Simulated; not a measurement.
# Al2Ag2Te4, PBE0: a self-consistent calculation at fixed positions

Program: an electronic-structure code (development build), plane waves with its own PAW datasets. The cell matches entry 1509169 of the Crystallography Open Database, at 1.010 times its volume per atom.

## Input

Lengths are in Å, energies in eV and positions fractional. Keys for the starting density, mixing and convergence are left out.

```yaml
crystal:
  lattice:
    - [0.0, 6.315915, 0.0]
    - [6.315915, 0.0, 0.0]
    - [3.157957, 3.157957, -5.93371]
  atoms:
    - { symbol: Al, position: [0.5, 0.5, 0.0] }
    - { symbol: Al, position: [0.25, 0.75, 0.5] }
    - { symbol: Ag, position: [0.0, 0.0, 0.0] }
    - { symbol: Ag, position: [0.75, 0.25, 0.5] }
    - { symbol: Te, position: [0.375, 0.385, 0.75] }
    - { symbol: Te, position: [0.615, 0.125, 0.25] }
    - { symbol: Te, position: [0.875, 0.865, 0.75] }
    - { symbol: Te, position: [0.135, 0.625, 0.25] }
kpoints:
  mp_grid: { grid: [2, 2, 2], shift: [0, 0, 0] }
magnetization:
  spin_polarized: false
scf:
  occupations: { method: fermi_dirac }
hamiltonian:
  pseudopotentials: { kind: paw }
  xc: pbe0
basis:
  ecutwfc: 420
```

## Result

The hybrid ran on the mesh above. Its free energy and density were then corrected to a 3×3×3 mesh, by adding the change that a PBE run showed between the two meshes.

- Free energy: -44200.2091 eV per cell, -5525.0261 eV per atom (its zero depends on the PAW datasets)
- Valence electrons: 108
- k-points at the start of the run: 4
- Spin: not polarised

Electrons near each atom are the smooth valence density's integral over a sphere (radii in Å: Al 1.40, Ag 1.40, Te 1.40). The spheres may overlap, only waves up to 11 Å⁻¹ are summed, and the values aren't ionic charges.

| Atom | Electrons |
|---|---|
| Al 1 | 2.02 |
| Al 2 | 2.02 |
| Ag 3 | 18.15 |
| Ag 4 | 18.15 |
| Te 5 | 14.24 |
| Te 6 | 14.24 |
| Te 7 | 14.24 |
| Te 8 | 14.24 |

Long-wave Fourier components of the smooth valence density, as its integral over the cell times exp(-iG·r), in electrons:

| h k l | d, Å | Re | Im |
|---|---|---|---|
| 0 1 0 | 5.575 | 13.7 | -13.7 |
| 1 0 0 | 5.575 | 13.7 | 13.7 |
| 0 1 1 | 5.575 | 13.7 | 13.7 |
| 1 0 1 | 5.575 | 13.7 | -13.7 |
| 1 1 0 | 3.568 | 29.8 | 43.0 |
| 1 1 2 | 3.568 | 29.8 | -43.0 |
| 1 -1 1 | 3.568 | 29.8 | 43.0 |
| 1 -1 -1 | 3.568 | 29.8 | -43.0 |
| 0 1 2 | 3.353 | 13.9 | -13.9 |
| 0 1 -1 | 3.353 | 13.9 | 13.9 |
| 1 0 2 | 3.353 | 13.9 | 13.9 |
| 1 0 -1 | 3.353 | 13.9 | -13.9 |
| 0 2 1 | 3.158 | -11.8 | 0.00 |
| 2 0 1 | 3.158 | -11.8 | 0.00 |

This state isn't known to be the ground state.
